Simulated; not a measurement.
# VTi7O16, r2SCAN: a self-consistent calculation at fixed positions

Program: an electronic-structure code (development build), plane waves with its own PAW datasets. The cell is a crystal's, with a point defect. It was generated, and needn't be a real material.

## Input

Lengths are in Å, energies in eV and positions fractional. Keys for the starting density, mixing and convergence are left out.

```yaml
crystal:
  lattice:
    - [4.65365204, 4.65365204, 0.0]
    - [-4.65365204, 4.65365204, 0.0]
    - [0.0, 0.0, 6.00321113]
  atoms:
    - { symbol: V, position: [0.0, 0.0, 0.0], spin: 1.0 }
    - { symbol: Ti, position: [0.0, 0.0, 0.5] }
    - { symbol: Ti, position: [0.5, 0.5, 0.0] }
    - { symbol: Ti, position: [0.5, 0.5, 0.5] }
    - { symbol: Ti, position: [0.5, 0.0, 0.25] }
    - { symbol: Ti, position: [0.5, 0.0, 0.75] }
    - { symbol: Ti, position: [0.0, 0.5, 0.25] }
    - { symbol: Ti, position: [0.0, 0.5, 0.75] }
    - { symbol: O, position: [0.305864546, 0.0, 0.0] }
    - { symbol: O, position: [0.304, 0.0, 0.5] }
    - { symbol: O, position: [0.804, 0.5, 0.0] }
    - { symbol: O, position: [0.804, 0.5, 0.5] }
    - { symbol: O, position: [0.694135454, 0.0, 0.0] }
    - { symbol: O, position: [0.696, 0.0, 0.5] }
    - { symbol: O, position: [0.196, 0.5, 0.0] }
    - { symbol: O, position: [0.196, 0.5, 0.5] }
    - { symbol: O, position: [0.5, 0.696, 0.25] }
    - { symbol: O, position: [0.5, 0.696, 0.75] }
    - { symbol: O, position: [0.0, 0.197215343, 0.251550183] }
    - { symbol: O, position: [0.0, 0.197215343, 0.748449817] }
    - { symbol: O, position: [0.5, 0.304, 0.25] }
    - { symbol: O, position: [0.5, 0.304, 0.75] }
    - { symbol: O, position: [0.0, 0.802784657, 0.251550183] }
    - { symbol: O, position: [0.0, 0.802784657, 0.748449817] }
kpoints:
  mp_grid: { grid: [3, 3, 3], shift: [0.5, 0.5, 0.5] }
magnetization:
  spin_polarized: true
scf:
  occupations: { method: fermi_dirac }
hamiltonian:
  pseudopotentials: { kind: paw }
  xc: r2scan
basis:
  ecutwfc: 500
```

## Result

- Free energy: -29580.2020 eV per cell, -1232.5084 eV per atom (its zero depends on the PAW datasets)
- Energy extrapolated to zero smearing: -29580.1863 eV per cell
- Valence electrons: 193
- k-points at the start of the run: 8
- Spin: collinear
- Total spin moment of the cell: about 1.1 μB

Electrons near each atom are the smooth valence density's integral over a sphere (radii in Å: V 1.40, Ti 1.40, O 0.95). The spheres may overlap, only waves up to 11 Å⁻¹ are summed, and the values aren't ionic charges. The spin moments are the program's own, from other spheres that don't overlap.

| Atom | Electrons | Spin moment, μB |
|---|---|---|
| V 1 | 12.67 | 0.86 |
| Ti 2 | 11.64 | 0.01 |
| Ti 3 | 11.63 | 0.00 |
| Ti 4 | 11.63 | 0.00 |
| Ti 5 | 11.65 | 0.00 |
| Ti 6 | 11.65 | 0.00 |
| Ti 7 | 11.66 | 0.01 |
| Ti 8 | 11.66 | 0.01 |
| O 9 | 5.75 | -0.03 |
| O 10 | 5.77 | -0.01 |
| O 11 | 5.77 | 0.00 |
| O 12 | 5.77 | 0.00 |
| O 13 | 5.75 | -0.03 |
| O 14 | 5.77 | -0.01 |
| O 15 | 5.77 | 0.00 |
| O 16 | 5.77 | 0.00 |
| O 17 | 5.77 | 0.00 |
| O 18 | 5.77 | 0.00 |
| O 19 | 5.75 | -0.01 |
| O 20 | 5.75 | -0.01 |
| O 21 | 5.77 | 0.00 |
| O 22 | 5.77 | 0.00 |
| O 23 | 5.75 | -0.01 |
| O 24 | 5.75 | -0.01 |

Long-wave Fourier components of the smooth valence density, as its integral over the cell times exp(-iG·r), in electrons:

| h k l | d, Å | Re | Im |
|---|---|---|---|
| 0 1 0 | 6.581 | 0.84 | 0.00 |
| 1 0 0 | 6.581 | 0.95 | 0.00 |
| 0 0 1 | 6.003 | 0.82 | 0.00 |
| 1 1 0 | 4.654 | 0.79 | 0.00 |
| 1 -1 0 | 4.654 | 0.79 | 0.00 |
| 0 1 1 | 4.435 | 0.95 | 0.00 |
| 0 1 -1 | 4.435 | 0.95 | 0.00 |
| 1 0 1 | 4.435 | 0.76 | 0.00 |
| 1 0 -1 | 4.435 | 0.76 | 0.00 |
| 1 1 1 | 3.678 | 0.88 | 0.00 |
| 1 1 -1 | 3.678 | 0.88 | 0.00 |
| 1 -1 1 | 3.678 | 0.88 | 0.00 |
| 1 -1 -1 | 3.678 | 0.88 | 0.00 |
| 0 2 0 | 3.291 | 69.5 | 0.00 |

This state isn't known to be the ground state.
